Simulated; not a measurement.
# AgMg2La, r2SCAN: a self-consistent calculation at fixed positions

Program: an electronic-structure code (development build), plane waves with its own PAW datasets. The cell is a known structure type with other elements put in, then strained and with its atoms displaced. It was generated, and needn't be a real material.

## Input

Lengths are in Å, energies in eV and positions fractional. Keys for the starting density, mixing and convergence are left out.

```yaml
crystal:
  lattice:
    - [0.106141, 3.664673, 3.649521]
    - [3.651371, 0.140891, 3.614771]
    - [3.733234, 3.711785, 0.059028]
  atoms:
    - { symbol: Ag, position: [0.010105, 0.984602, 0.997696] }
    - { symbol: Mg, position: [0.252205, 0.267034, 0.23668] }
    - { symbol: Mg, position: [0.75732, 0.753407, 0.743889] }
    - { symbol: La, position: [0.48677, 0.508076, 0.495278] }
kpoints:
  mp_grid: { grid: [4, 5, 4], shift: [0.0, 0.0, 0.5] }
magnetization:
  spin_polarized: false
scf:
  occupations: { method: fermi_dirac }
hamiltonian:
  pseudopotentials: { kind: paw }
  xc: r2scan
basis:
  ecutwfc: 500
```

## Result

- Free energy: -17721.7565 eV per cell, -4430.4391 eV per atom (its zero depends on the PAW datasets)
- Energy extrapolated to zero smearing: -17721.7265 eV per cell
- Valence electrons: 50
- k-points at the start of the run: 40
- Spin: not polarised

Electrons near each atom are the smooth valence density's integral over a sphere (radii in Å: Ag 1.40, Mg 1.40, La 1.40). The spheres may overlap, only waves up to 11 Å⁻¹ are summed, and the values aren't ionic charges.

| Atom | Electrons |
|---|---|
| Ag 1 | 18.03 |
| Mg 2 | 8.95 |
| Mg 3 | 8.95 |
| La 4 | 8.29 |

Long-wave Fourier components of the smooth valence density, as its integral over the cell times exp(-iG·r), in electrons:

| h k l | d, Å | Re | Im |
|---|---|---|---|
| 1 1 1 | 4.297 | 9.15 | 0.34 |
| 0 0 1 | 4.204 | 9.49 | 0.06 |
| 1 0 0 | 4.133 | 9.37 | -1.49 |
| 0 1 0 | 4.080 | 8.38 | 1.82 |
| 0 1 1 | 3.635 | 4.08 | 1.53 |
| 1 0 1 | 3.613 | 4.08 | -0.59 |
| 1 1 0 | 3.602 | 4.16 | 2.08 |
| 1 1 2 | 2.632 | 27.6 | 1.35 |
| 2 1 1 | 2.584 | 27.1 | -0.58 |
| 1 2 1 | 2.566 | 26.8 | 0.35 |
| 1 0 -1 | 2.551 | 26.8 | -1.89 |
| 0 1 -1 | 2.519 | 26.4 | -0.95 |
| 1 -1 0 | 2.499 | 26.2 | -0.92 |
| 1 2 2 | 2.230 | 7.01 | 1.44 |

This state isn't known to be the ground state.
